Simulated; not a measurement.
# SnFeS4Cu2, r2SCAN +U: a self-consistent calculation at fixed positions

Program: an electronic-structure code (development build), plane waves with its own PAW datasets. The cell is a known structure type with other elements put in, then strained and with its atoms displaced. It was generated, and needn't be a real material.

## Input

Lengths are in Å, energies in eV and positions fractional. Keys for the starting density, mixing and convergence are left out.

```yaml
crystal:
  lattice:
    - [0.012419, 5.309275, 0.005681]
    - [5.263954, 0.012419, 0.015602]
    - [2.622588, 2.655167, -5.279652]
  atoms:
    - { symbol: Sn, position: [0.507193, 0.523596, 0.972548] }
    - { symbol: Fe, position: [0.988543, 0.985581, 0.016607] }
    - { symbol: S, position: [0.385193, 0.394246, 0.710419] }
    - { symbol: S, position: [0.60955, 0.080162, 0.275547] }
    - { symbol: S, position: [0.898026, 0.866361, 0.7171] }
    - { symbol: S, position: [0.112069, 0.613025, 0.2832] }
    - { symbol: Cu, position: [0.729119, 0.255256, 0.531521] }
    - { symbol: Cu, position: [0.265899, 0.752349, 0.496933] }
kpoints:
  mp_grid: { grid: [4, 4, 4], shift: [0.5, 0.0, 0.0] }
magnetization:
  spin_polarized: true
scf:
  occupations: { method: fermi_dirac }
hamiltonian:
  pseudopotentials: { kind: paw }
  xc: r2scan
  hubbard:
    projectors: all-electron-ortho-atomic
    sites: [{ species: Cu, l: d, u_eff: 2.42 }]
basis:
  ecutwfc: 500
```

## Result

- Free energy: -27412.2017 eV per cell, -3426.5252 eV per atom (its zero depends on the PAW datasets)
- Energy extrapolated to zero smearing: -27412.1935 eV per cell
- Valence electrons: 92
- k-points at the start of the run: 32
- Spin: collinear
- Total spin moment of the cell: about 4.0 μB

Electrons near each atom are the smooth valence density's integral over a sphere (radii in Å: Sn 1.40, Fe 1.40, S 1.32, Cu 1.40). The spheres may overlap, only waves up to 11 Å⁻¹ are summed, and the values aren't ionic charges. The spin moments are the program's own, from other spheres that don't overlap.

| Atom | Electrons | Spin moment, μB |
|---|---|---|
| Sn 1 | 12.45 | 0.00 |
| Fe 2 | 15.41 | 3.23 |
| S 3 | 5.80 | 0.04 |
| S 4 | 5.63 | 0.06 |
| S 5 | 5.66 | 0.04 |
| S 6 | 5.55 | 0.06 |
| Cu 7 | 19.04 | 0.05 |
| Cu 8 | 19.51 | 0.06 |

Long-wave Fourier components of the smooth valence density, as the integral over the cell of the density times exp(-iG·r), in electrons:

| h k l | d, Å | Re | Im |
|---|---|---|---|
| 0 0 1 | 5.290 | -12.9 | 3.41 |
| 1 0 0 | 4.749 | -0.87 | 1.12 |
| 1 0 1 | 4.741 | 3.36 | -1.19 |
| 0 1 0 | 4.724 | 2.64 | 4.08 |
| 0 1 1 | 4.702 | 7.28 | -2.17 |
| 1 1 1 | 3.747 | -9.65 | 3.59 |
| 1 -1 0 | 3.729 | -9.48 | -0.38 |
| 1 1 0 | 3.066 | 48.0 | 10.8 |
| 1 -1 1 | 3.052 | 49.3 | 9.94 |
| 1 1 2 | 3.049 | 49.4 | -15.3 |
| 1 -1 -1 | 3.044 | 46.8 | -6.45 |
| 1 0 -1 | 2.941 | 9.59 | 4.38 |
| 0 1 -1 | 2.938 | 0.68 | 4.98 |
| 1 0 2 | 2.935 | 6.27 | -4.03 |

This state isn't known to be the ground state.
